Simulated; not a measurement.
# Tm2Pd6, r2SCAN: a self-consistent calculation at fixed positions

Program: an electronic-structure code (development build), plane waves with its own PAW datasets. The cell matches entry 1522421 of the Crystallography Open Database, at 1.010 times its volume per atom.

## Input

Lengths are in Å, energies in eV and positions fractional. Keys for the starting density, mixing and convergence are left out.

```yaml
crystal:
  lattice:
    - [4.06836064, 0.0, 0.0]
    - [0.0, 4.06836064, 0.0]
    - [0.0, 0.0, 8.13672129]
  atoms:
    - { symbol: Tm, position: [0.0, 0.0, 0.0] }
    - { symbol: Tm, position: [0.0, 0.0, 0.5] }
    - { symbol: Pd, position: [0.0, 0.5, 0.25] }
    - { symbol: Pd, position: [0.0, 0.5, 0.75] }
    - { symbol: Pd, position: [0.5, 0.0, 0.25] }
    - { symbol: Pd, position: [0.5, 0.0, 0.75] }
    - { symbol: Pd, position: [0.5, 0.5, 0.0] }
    - { symbol: Pd, position: [0.5, 0.5, 0.5] }
kpoints:
  mp_grid: { grid: [5, 5, 3], shift: [0.0, 0.0, 0.0] }
magnetization:
  spin_polarized: true
scf:
  occupations: { method: fermi_dirac }
hamiltonian:
  pseudopotentials: { kind: paw }
  xc: r2scan
basis:
  ecutwfc: 500
```

## Result

- Free energy: -67766.9481 eV per cell, -8470.8685 eV per atom (its zero depends on the PAW datasets)
- Energy extrapolated to zero smearing: -67766.8354 eV per cell
- Valence electrons: 154
- k-points at the start of the run: 38 (the crystal's symmetry wasn't imposed)
- Spin: collinear
- Total spin moment of the cell: about 3.8 μB

Electrons near each atom are the smooth valence density's integral over a sphere (radii in Å: Tm 1.40, Pd 1.40). The spheres may overlap, only waves up to 11 Å⁻¹ are summed, and the values aren't ionic charges. The spin moments are the program's own, from other spheres that don't overlap.

| Atom | Electrons | Spin moment, μB |
|---|---|---|
| Tm 1 | 20.93 | 1.83 |
| Tm 2 | 20.93 | 1.83 |
| Pd 3 | 17.36 | 0.02 |
| Pd 4 | 17.36 | 0.02 |
| Pd 5 | 17.36 | 0.02 |
| Pd 6 | 17.36 | 0.02 |
| Pd 7 | 17.36 | 0.03 |
| Pd 8 | 17.36 | 0.03 |

Long-wave Fourier components of the smooth valence density, as its integral over the cell times exp(-iG·r), in electrons:

| h k l | d, Å | Re | Im |
|---|---|---|---|
| 0 0 2 | 4.068 | 8.00 | 0.00 |
| 0 1 0 | 4.068 | 8.03 | 0.00 |
| 1 0 0 | 4.068 | 8.03 | 0.00 |
| 0 1 2 | 2.877 | 7.89 | 0.00 |
| 0 1 -2 | 2.877 | 7.89 | 0.00 |
| 1 0 2 | 2.877 | 7.89 | 0.00 |
| 1 0 -2 | 2.877 | 7.89 | 0.00 |
| 1 1 0 | 2.877 | 7.90 | 0.00 |
| 1 -1 0 | 2.877 | 7.89 | 0.00 |
| 1 1 2 | 2.349 | 81.5 | 0.00 |
| 1 1 -2 | 2.349 | 81.5 | 0.00 |
| 1 -1 2 | 2.349 | 81.6 | 0.00 |
| 1 -1 -2 | 2.349 | 81.6 | 0.00 |
| 0 0 4 | 2.034 | 69.0 | 0.00 |

This state isn't known to be the ground state. An open f shell has many self-consistent states, and a run often ends in a higher one.
